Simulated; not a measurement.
# I2O4Sr2Bi2, LDA: a self-consistent calculation at fixed positions

Program: an electronic-structure code (development build), plane waves with its own PAW datasets. The cell is strained, with displaced atoms. It was generated, and needn't be a real material.

## Input

Lengths are in Å, energies in eV and positions fractional. Keys for the starting density, mixing and convergence are left out.

```yaml
crystal:
  lattice:
    - [5.680377, 0.003396, 0.002048]
    - [2.836275, -6.538574, -0.001168]
    - [-0.002, -0.001858, -5.545921]
  atoms:
    - { symbol: I, position: [0.701545, 0.521179, 0.765393] }
    - { symbol: I, position: [0.303535, 0.484284, 0.18365] }
    - { symbol: O, position: [0.237306, 0.002012, 0.042116] }
    - { symbol: O, position: [0.738534, 0.982876, 0.490742] }
    - { symbol: O, position: [0.754756, 0.998294, 0.988098] }
    - { symbol: O, position: [0.284436, 0.004765, 0.462337] }
    - { symbol: Sr, position: [0.433042, 0.173541, 0.792755] }
    - { symbol: Sr, position: [0.574407, 0.845529, 0.195388] }
    - { symbol: Bi, position: [0.078558, 0.832028, 0.721681] }
    - { symbol: Bi, position: [0.961842, 0.146179, 0.285856] }
kpoints:
  mp_grid: { grid: [4, 3, 3], shift: [0.0, 0.5, 0.0] }
magnetization:
  spin_polarized: false
scf:
  occupations: { method: fermi_dirac }
  lower_state_search: "off"
hamiltonian:
  pseudopotentials: { kind: paw }
  xc: lda
basis:
  ecutwfc: 420
```

## Result

- Free energy: -47997.3499 eV per cell, -4799.7350 eV per atom (its zero depends on the PAW datasets)
- Energy extrapolated to zero smearing: -47997.3499 eV per cell
- Valence electrons: 108
- k-points at the start of the run: 19
- Spin: not polarised

Electrons near each atom are the smooth valence density's integral over a sphere (radii in Å: I 1.40, O 0.95, Sr 1.40, Bi 1.40). The spheres may overlap, only waves up to 11 Å⁻¹ are summed, and the values aren't ionic charges.

| Atom | Electrons |
|---|---|
| I 1 | 15.17 |
| I 2 | 15.19 |
| O 3 | 5.80 |
| O 4 | 5.63 |
| O 5 | 5.73 |
| O 6 | 5.74 |
| Sr 7 | 8.41 |
| Sr 8 | 8.76 |
| Bi 9 | 12.67 |
| Bi 10 | 13.10 |

Long-wave Fourier components of the smooth valence density, as its integral over the cell times exp(-iG·r), in electrons:

| h k l | d, Å | Re | Im |
|---|---|---|---|
| 0 1 0 | 6.540 | 15.4 | 1.41 |
| 0 0 1 | 5.546 | 7.03 | -1.36 |
| 1 0 0 | 5.213 | -1.78 | -2.02 |
| 1 1 0 | 5.208 | 10.4 | -0.19 |
| 0 1 1 | 4.231 | -15.8 | -5.41 |
| 0 1 -1 | 4.229 | 2.56 | 4.93 |
| 1 0 -1 | 3.800 | 5.96 | -2.24 |
| 1 1 -1 | 3.797 | -4.99 | 3.22 |
| 1 0 1 | 3.796 | -19.6 | -3.81 |
| 1 1 1 | 3.796 | 0.55 | 4.91 |
| 1 -1 0 | 3.461 | 12.0 | -0.55 |
| 1 2 0 | 3.457 | -4.65 | -0.06 |
| 0 2 0 | 3.270 | 28.5 | -0.31 |
| 1 -1 -1 | 2.937 | -35.8 | 4.92 |

This state isn't known to be the ground state.
